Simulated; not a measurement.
# Hg2Cu4Cl6, r2SCAN: a self-consistent calculation at fixed positions

Program: an electronic-structure code (development build), plane waves with its own PAW datasets. The cell is a known structure type with other elements put in, at an estimated volume. It was generated, and needn't be a real material.

## Input

Lengths are in Å, energies in eV and positions fractional. Keys for the starting density, mixing and convergence are left out.

```yaml
crystal:
  lattice:
    - [4.588583, 5.742589, 0.0]
    - [4.588583, -5.742589, 0.0]
    - [0.0, 0.0, -5.405381]
  atoms:
    - { symbol: Hg, position: [0.6846, 0.3154, 0.75] }
    - { symbol: Hg, position: [0.3154, 0.6846, 0.25] }
    - { symbol: Cu, position: [0.8358, 0.8358, 0.0] }
    - { symbol: Cu, position: [0.1642, 0.1642, 0.5] }
    - { symbol: Cu, position: [0.1642, 0.1642, 0.0] }
    - { symbol: Cu, position: [0.8358, 0.8358, 0.5] }
    - { symbol: Cl, position: [0.1133, 0.8867, 0.75] }
    - { symbol: Cl, position: [0.8867, 0.1133, 0.25] }
    - { symbol: Cl, position: [0.5992, 0.831, 0.75] }
    - { symbol: Cl, position: [0.4008, 0.169, 0.25] }
    - { symbol: Cl, position: [0.831, 0.5992, 0.25] }
    - { symbol: Cl, position: [0.169, 0.4008, 0.75] }
kpoints:
  mp_grid: { grid: [3, 3, 4], shift: [0.0, 0.0, 0.0] }
magnetization:
  spin_polarized: false
scf:
  occupations: { method: tetrahedron }
  lower_state_search: "off"
hamiltonian:
  pseudopotentials: { kind: paw }
  xc: r2scan
basis:
  ecutwfc: 500
```

## Result

- Free energy: -60687.0504 eV per cell, -5057.2542 eV per atom (its zero depends on the PAW datasets)
- Valence electrons: 158
- k-points at the start of the run: 12
- Spin: not polarised

Electrons near each atom are the smooth valence density's integral over a sphere (radii in Å: Hg 1.40, Cu 1.40, Cl 1.28). The spheres may overlap, only waves up to 11 Å⁻¹ are summed, and the values aren't ionic charges.

| Atom | Electrons |
|---|---|
| Hg 1 | 18.43 |
| Hg 2 | 18.43 |
| Cu 3 | 18.73 |
| Cu 4 | 18.73 |
| Cu 5 | 18.73 |
| Cu 6 | 18.73 |
| Cl 7 | 6.29 |
| Cl 8 | 6.29 |
| Cl 9 | 6.29 |
| Cl 10 | 6.29 |
| Cl 11 | 6.29 |
| Cl 12 | 6.29 |

Long-wave Fourier components of the smooth valence density, as its integral over the cell times exp(-iG·r), in electrons:

| h k l | d, Å | Re | Im |
|---|---|---|---|
| 0 1 0 | 7.170 | 27.5 | 0.00 |
| 1 0 0 | 7.170 | 27.5 | 0.00 |
| 1 -1 0 | 5.743 | 50.3 | 0.00 |
| 1 1 0 | 4.589 | -7.91 | 0.00 |
| 0 1 1 | 4.316 | 19.4 | 0.00 |
| 0 1 -1 | 4.316 | -19.4 | 0.00 |
| 1 0 1 | 4.316 | -19.4 | 0.00 |
| 1 0 -1 | 4.316 | 19.4 | 0.00 |
| 1 -1 1 | 3.936 | 12.5 | 0.00 |
| 1 -1 -1 | 3.936 | -12.5 | 0.00 |
| 0 2 0 | 3.585 | -49.4 | 0.00 |
| 2 0 0 | 3.585 | -49.4 | 0.00 |
| 1 -2 0 | 3.533 | 56.0 | 0.00 |
| 2 -1 0 | 3.533 | 56.0 | 0.00 |

This state isn't known to be the ground state.
